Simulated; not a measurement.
# CrAs, r2SCAN: a self-consistent calculation at fixed positions

Program: an electronic-structure code (development build), plane waves with its own PAW datasets. The cell is a known structure type with other elements put in, at an estimated volume. It was generated, and needn't be a real material.

## Input

Lengths are in Å, energies in eV and positions fractional. Keys for the starting density, mixing and convergence are left out.

```yaml
crystal:
  lattice:
    - [0.0, 2.60173403, 2.60173403]
    - [2.60173403, 0.0, 2.60173403]
    - [2.60173403, 2.60173403, 0.0]
  atoms:
    - { symbol: Cr, position: [0.0, 0.0, 0.0], spin: 3.0 }
    - { symbol: As, position: [0.5, 0.5, 0.5] }
kpoints:
  mp_grid: { grid: [6, 6, 6], shift: [0.0, 0.0, 0.0] }
magnetization:
  spin_polarized: true
scf:
  occupations: { method: fermi_dirac, width: 0.0238 }
hamiltonian:
  pseudopotentials: { kind: paw }
  xc: r2scan
basis:
  ecutwfc: 500
```

## Result

- Free energy: -8247.8395 eV per cell, -4123.9197 eV per atom (its zero depends on the PAW datasets)
- Energy extrapolated to zero smearing: -8247.8384 eV per cell
- Valence electrons: 29
- k-points at the start of the run: 16
- Spin: collinear
- Total spin moment of the cell: about 3.0 μB

Electrons near each atom are the smooth valence density's integral over a sphere (radii in Å: Cr 1.40, As 1.40). The spheres may overlap, only waves up to 11 Å⁻¹ are summed, and the values aren't ionic charges. The spin moments are the program's own, from other spheres that don't overlap.

| Atom | Electrons | Spin moment, μB |
|---|---|---|
| Cr 1 | 13.16 | 3.07 |
| As 2 | 14.27 | -0.22 |

Long-wave Fourier components of the smooth valence density, as the integral over the cell of the density times exp(-iG·r), in electrons:

| h k l | d, Å | Re | Im |
|---|---|---|---|
| 0 1 0 | 3.004 | -0.74 | 0.00 |
| 1 0 0 | 3.004 | -0.74 | 0.00 |
| 1 1 1 | 3.004 | -0.74 | 0.00 |
| 0 0 1 | 3.004 | -0.74 | 0.00 |
| 0 1 1 | 2.602 | 17.5 | 0.00 |
| 1 0 1 | 2.602 | 17.5 | 0.00 |
| 1 1 0 | 2.602 | 17.5 | 0.00 |
| 1 -1 0 | 1.840 | 12.6 | 0.00 |
| 1 2 1 | 1.840 | 12.6 | 0.00 |
| 2 1 1 | 1.840 | 12.6 | 0.00 |
| 0 1 -1 | 1.840 | 12.6 | 0.00 |
| 1 0 -1 | 1.840 | 12.6 | 0.00 |
| 1 1 2 | 1.840 | 12.6 | 0.00 |
| 0 2 1 | 1.569 | -0.47 | 0.00 |

This state isn't known to be the ground state.
